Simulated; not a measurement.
# NpN2, PBE: a self-consistent calculation at fixed positions

Program: an electronic-structure code (development build), plane waves with its own PAW datasets. The cell matches entry 4117452 of the Crystallography Open Database, at 1.013 times its volume per atom.

## Input

Lengths are in Å, energies in eV and positions fractional. Keys for the starting density, mixing and convergence are left out.

```yaml
crystal:
  lattice:
    - [0.0, 2.673628, 2.673628]
    - [2.673628, 0.0, 2.673628]
    - [2.673628, 2.673628, 0.0]
  atoms:
    - { symbol: Np, position: [0.0, 0.0, 0.0] }
    - { symbol: "N", position: [0.25, 0.25, 0.25] }
    - { symbol: "N", position: [0.75, 0.75, 0.75] }
kpoints:
  mp_grid: { grid: [6, 6, 6], shift: [0.0, 0.0, 0.0] }
magnetization:
  spin_polarized: false
scf:
  occupations: { method: fermi_dirac }
  lower_state_search: "off"
hamiltonian:
  pseudopotentials: { kind: paw }
  xc: pbe
basis:
  ecutwfc: 420
```

## Result

- Free energy: -15335.3503 eV per cell, -5111.7834 eV per atom (its zero depends on the PAW datasets)
- Energy extrapolated to zero smearing: -15335.2565 eV per cell
- Valence electrons: 25
- k-points at the start of the run: 16
- Spin: not polarised

Electrons near each atom are the smooth valence density's integral over a sphere (radii in Å: Np 1.40, N 1.02). The spheres may overlap, only waves up to 11 Å⁻¹ are summed, and the values aren't ionic charges.

| Atom | Electrons |
|---|---|
| Np 1 | 12.32 |
| N 2 | 4.86 |
| N 3 | 4.86 |

Long-wave Fourier components of the smooth valence density, as the integral over the cell of the density times exp(-iG·r), in electrons:

| h k l | d, Å | Re | Im |
|---|---|---|---|
| 0 0 1 | 3.087 | 6.71 | 0.00 |
| 0 1 0 | 3.087 | 6.71 | 0.00 |
| 1 0 0 | 3.087 | 6.71 | 0.00 |
| 1 1 1 | 3.087 | 6.71 | 0.00 |
| 0 1 1 | 2.674 | -0.85 | 0.00 |
| 1 0 1 | 2.674 | -0.85 | 0.00 |
| 1 1 0 | 2.674 | -0.85 | 0.00 |
| 0 1 -1 | 1.891 | 5.98 | 0.00 |
| 1 0 -1 | 1.891 | 5.98 | 0.00 |
| 1 1 2 | 1.891 | 5.98 | 0.00 |
| 1 -1 0 | 1.891 | 5.98 | 0.00 |
| 1 2 1 | 1.891 | 5.98 | 0.00 |
| 2 1 1 | 1.891 | 5.98 | 0.00 |
| 0 1 2 | 1.612 | 1.14 | 0.00 |

This state isn't known to be the ground state.
